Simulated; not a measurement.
# Pb4O4H2I2, a composed functional: a self-consistent calculation at fixed positions

Program: an electronic-structure code (development build), plane waves with its own PAW datasets. The cell is a known structure type with other elements put in, at an estimated volume, with no exact symmetry. It was generated, and needn't be a real material.

## Input

Lengths are in Å, energies in eV and positions fractional. Keys for the starting density, mixing and convergence are left out.

```yaml
crystal:
  lattice:
    - [0.00277022, 4.05777866, 0.08452239]
    - [6.62715568, -2.02425444, -0.00571365]
    - [3.21865384, -0.18272271, -9.01819809]
  atoms:
    - { symbol: Pb, position: [0.656885, 0.298412, 0.462213] }
    - { symbol: Pb, position: [0.354905, 0.706463, 0.533069] }
    - { symbol: Pb, position: [0.648086, 0.319743, 0.862969] }
    - { symbol: Pb, position: [0.339104, 0.671859, 0.146217] }
    - { symbol: O, position: [0.753813, 0.496433, 0.616752] }
    - { symbol: O, position: [0.264751, 0.511121, 0.393363] }
    - { symbol: O, position: [0.74169, 0.481863, 0.175549] }
    - { symbol: O, position: [0.243455, 0.521165, 0.832305] }
    - { symbol: H, position: [0.69977, 0.382156, 0.117964] }
    - { symbol: H, position: [0.318068, 0.62003, 0.888331] }
    - { symbol: I, position: [0.487192, 0.975187, 0.766801] }
    - { symbol: I, position: [0.488559, 0.007099, 0.233263] }
kpoints:
  mp_grid: { grid: [5, 3, 2], shift: [0.5, 0.5, 0.5] }
magnetization:
  spin_polarized: false
scf:
  occupations: { method: cold, width: 0.0304 }
  lower_state_search: "off"
hamiltonian:
  pseudopotentials: { kind: paw }
  xc:
    exchange: { pbe: { weight: 1.0, kappa: 1.292, mu: 0.249 } }
    correlation: pbesol
basis:
  ecutwfc: 420
```

## Result

- Free energy: -65384.5478 eV per cell, -5448.7123 eV per atom (its zero depends on the PAW datasets)
- Energy extrapolated to zero smearing: -65384.5478 eV per cell
- Valence electrons: 116
- k-points at the start of the run: 15
- Spin: not polarised

Electrons near each atom are the smooth valence density's integral over a sphere (radii in Å: Pb 1.40, O 0.95, H 0.66, I 1.40). The spheres may overlap, only waves up to 11 Å⁻¹ are summed, and the values aren't ionic charges.

| Atom | Electrons |
|---|---|
| Pb 1 | 11.97 |
| Pb 2 | 12.04 |
| Pb 3 | 12.05 |
| Pb 4 | 12.12 |
| O 5 | 5.64 |
| O 6 | 5.69 |
| O 7 | 5.83 |
| O 8 | 5.83 |
| H 9 | 1.01 |
| H 10 | 1.06 |
| I 11 | 15.28 |
| I 12 | 15.33 |

Long-wave Fourier components of the smooth valence density, as its integral over the cell times exp(-iG·r), in electrons:

| h k l | d, Å | Re | Im |
|---|---|---|---|
| 0 0 1 | 9.030 | -7.54 | -0.66 |
| 0 1 0 | 6.255 | -11.6 | 1.87 |
| 0 1 1 | 6.190 | 12.0 | -0.26 |
| 0 0 2 | 4.515 | -15.6 | 0.94 |
| 0 1 -1 | 4.492 | -0.60 | -1.10 |
| 0 1 2 | 4.421 | -1.95 | -2.02 |
| 1 0 0 | 3.875 | -46.8 | -1.86 |
| 1 -1 0 | 3.841 | -46.5 | -0.41 |
| 1 -1 -1 | 3.728 | -1.83 | -0.60 |
| 1 0 1 | 3.645 | -3.77 | 0.02 |
| 1 0 -1 | 3.482 | 5.97 | -1.01 |
| 1 -1 1 | 3.368 | 5.21 | -0.85 |
| 0 2 1 | 3.314 | -3.53 | -0.58 |
| 0 1 -2 | 3.193 | -38.0 | -1.50 |

This state isn't known to be the ground state.
